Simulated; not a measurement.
# RhLiO2, PBEsol with spin-orbit coupling: a self-consistent calculation at fixed positions

Program: an electronic-structure code (development build), plane waves with its own PAW datasets. The cell is strained, with displaced atoms. It was generated, and needn't be a real material.

## Input

Lengths are in Å, energies in eV and positions fractional. Keys for the starting density, mixing and convergence are left out.

```yaml
crystal:
  lattice:
    - [3.041722, -0.038417, 0.032418]
    - [-1.554131, 2.676525, 0.004921]
    - [-1.480783, 0.94349, 4.821206]
  atoms:
    - { symbol: Rh, position: [0.004059, 0.020652, 0.023462] }
    - { symbol: Li, position: [0.501945, 0.468323, 0.506192] }
    - { symbol: O, position: [0.232301, 0.746896, 0.76208] }
    - { symbol: O, position: [0.779971, 0.245224, 0.286032] }
kpoints:
  mp_grid: { grid: [7, 7, 4], shift: [0.0, 0.0, 0.5] }
magnetization:
  noncollinear: true
  spin_orbit: true
scf:
  occupations: { method: fermi_dirac, width: 0.0149 }
hamiltonian:
  pseudopotentials: { kind: paw_fr }
  xc: pbesol
basis:
  ecutwfc: 420
```

## Result

- Free energy: -7664.5666 eV per cell, -1916.1416 eV per atom (its zero depends on the PAW datasets)
- Energy extrapolated to zero smearing: -7664.5666 eV per cell
- Valence electrons: 32
- k-points at the start of the run: 98
- Spin: spinor wavefunctions, with every site's spin moment under 0.01 μB

Electrons near each atom are the smooth valence density's integral over a sphere (radii in Å: Rh 1.40, Li 1.40, O 0.95). The spheres may overlap, only waves up to 11 Å⁻¹ are summed, and the values aren't ionic charges.

| Atom | Electrons |
|---|---|
| Rh 1 | 16.24 |
| Li 2 | 3.41 |
| O 3 | 5.56 |
| O 4 | 5.58 |

Long-wave Fourier components of the smooth valence density, as the integral over the cell of the density times exp(-iG·r), in electrons:

| h k l | d, Å | Re | Im |
|---|---|---|---|
| 0 0 1 | 4.829 | 10.6 | -1.83 |
| 1 -1 -1 | 2.619 | 6.75 | 2.57 |
| 0 1 0 | 2.605 | 7.60 | -1.55 |
| 1 0 0 | 2.581 | 8.68 | -0.26 |
| 1 -1 0 | 2.513 | 3.00 | 1.07 |
| 0 1 1 | 2.507 | 2.68 | -1.21 |
| 1 0 -1 | 2.435 | 2.87 | 0.26 |
| 0 0 2 | 2.414 | 2.96 | -0.46 |
| 1 0 1 | 2.145 | 15.0 | -2.53 |
| 1 -1 -2 | 2.137 | 14.5 | 4.17 |
| 0 1 -1 | 2.126 | 15.0 | 1.60 |
| 0 1 2 | 1.974 | 5.39 | -3.15 |
| 1 -1 1 | 1.973 | 6.50 | -0.20 |
| 1 0 -2 | 1.914 | 4.62 | 1.58 |

This state isn't known to be the ground state.
